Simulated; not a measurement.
# Fe2Cl2O2, PBE +U: a self-consistent calculation at fixed positions

Program: an electronic-structure code (development build), plane waves with its own PAW datasets. The cell is strained, with displaced atoms. It was generated, and needn't be a real material.

## Input

Lengths are in Å, energies in eV and positions fractional. Keys for the starting density, mixing and convergence are left out.

```yaml
crystal:
  lattice:
    - [3.839706, -0.058912, -0.015626]
    - [-0.123387, 7.935007, -0.026797]
    - [-0.01365, -0.011177, 3.372427]
  atoms:
    - { symbol: Fe, position: [0.266919, 0.117864, 0.757068], spin: 4, spin_axis: [0.19411, -0.86155, 0.4691] }
    - { symbol: Fe, position: [0.736978, 0.886353, 0.258075], spin: 4, spin_axis: [0.26255, 0.9231, -0.281] }
    - { symbol: Cl, position: [0.243629, 0.329936, 0.248701] }
    - { symbol: Cl, position: [0.745622, 0.673152, 0.747625] }
    - { symbol: O, position: [0.241247, 0.957424, 0.253982] }
    - { symbol: O, position: [0.752531, 0.046037, 0.740964] }
kpoints:
  mp_grid: { grid: [5, 3, 5], shift: [0.5, 0.5, 0.0] }
magnetization:
  noncollinear: true
  spin_orbit: false
scf:
  occupations: { method: gaussian, width: 0.0372 }
hamiltonian:
  pseudopotentials: { kind: paw }
  xc: pbe
  hubbard:
    projectors: all-electron-ortho-atomic
    sites: [{ species: Fe, l: d, u_eff: 4.92 }]
basis:
  ecutwfc: 420
```

## Result

- Free energy: -12251.9657 eV per cell, -2041.9943 eV per atom (its zero depends on the PAW datasets)
- Energy extrapolated to zero smearing: -12251.9657 eV per cell
- Valence electrons: 58
- k-points at the start of the run: 75
- Spin: spinor wavefunctions
- Total spin moment of the cell: about (0.0, 0.0, 0.0) μB

Electrons near each atom are the smooth valence density's integral over a sphere (radii in Å: Fe 1.40, Cl 1.28, O 0.95). The spheres may overlap, only waves up to 11 Å⁻¹ are summed, and the values aren't ionic charges. The spin moments are the program's own, under a smooth weight round each atom that overlaps its neighbours', so an atom can show some of a neighbour's spin and they needn't add up to the total.

| Atom | Electrons | Spin moment (x, y, z), μB |
|---|---|---|
| Fe 1 | 15.44 | -0.14, -3.67, 1.54 |
| Fe 2 | 15.44 | 0.14, 3.67, -1.54 |
| Cl 3 | 6.24 | -0.01, -0.20, 0.08 |
| Cl 4 | 6.24 | 0.01, 0.20, -0.08 |
| O 5 | 5.72 | 0.00, 0.09, -0.04 |
| O 6 | 5.72 | 0.00, -0.09, 0.04 |

Eigenvalues of the Hubbard occupation matrices (spin and orbital together):

- Fe 1 3d: 0.06 0.08 0.09 0.28 0.33 0.99 0.99 1.00 1.00 1.00
- Fe 2 3d: 0.06 0.08 0.09 0.28 0.33 0.99 0.99 1.00 1.00 1.00

Long-wave Fourier components of the smooth valence density, as its integral over the cell times exp(-iG·r), in electrons:

| h k l | d, Å | Re | Im |
|---|---|---|---|
| 0 1 0 | 7.932 | 27.4 | -0.35 |
| 0 2 0 | 3.966 | 6.36 | -0.17 |
| 1 0 0 | 3.838 | -1.92 | 0.04 |
| 1 -1 0 | 3.498 | 19.2 | 0.26 |
| 1 1 0 | 3.414 | -21.6 | 0.29 |
| 0 0 1 | 3.372 | -0.50 | 0.00 |
| 0 1 -1 | 3.111 | -11.4 | -0.58 |
| 0 1 1 | 3.096 | 10.6 | -0.91 |
| 1 -2 0 | 2.802 | 11.5 | -0.15 |
| 1 2 0 | 2.716 | -11.5 | 0.87 |
| 0 3 0 | 2.644 | -0.65 | 0.12 |
| 0 2 -1 | 2.578 | -29.2 | -0.11 |
| 0 2 1 | 2.560 | 28.4 | -1.54 |
| 1 0 -1 | 2.544 | -6.79 | -0.57 |

This state isn't known to be the ground state.
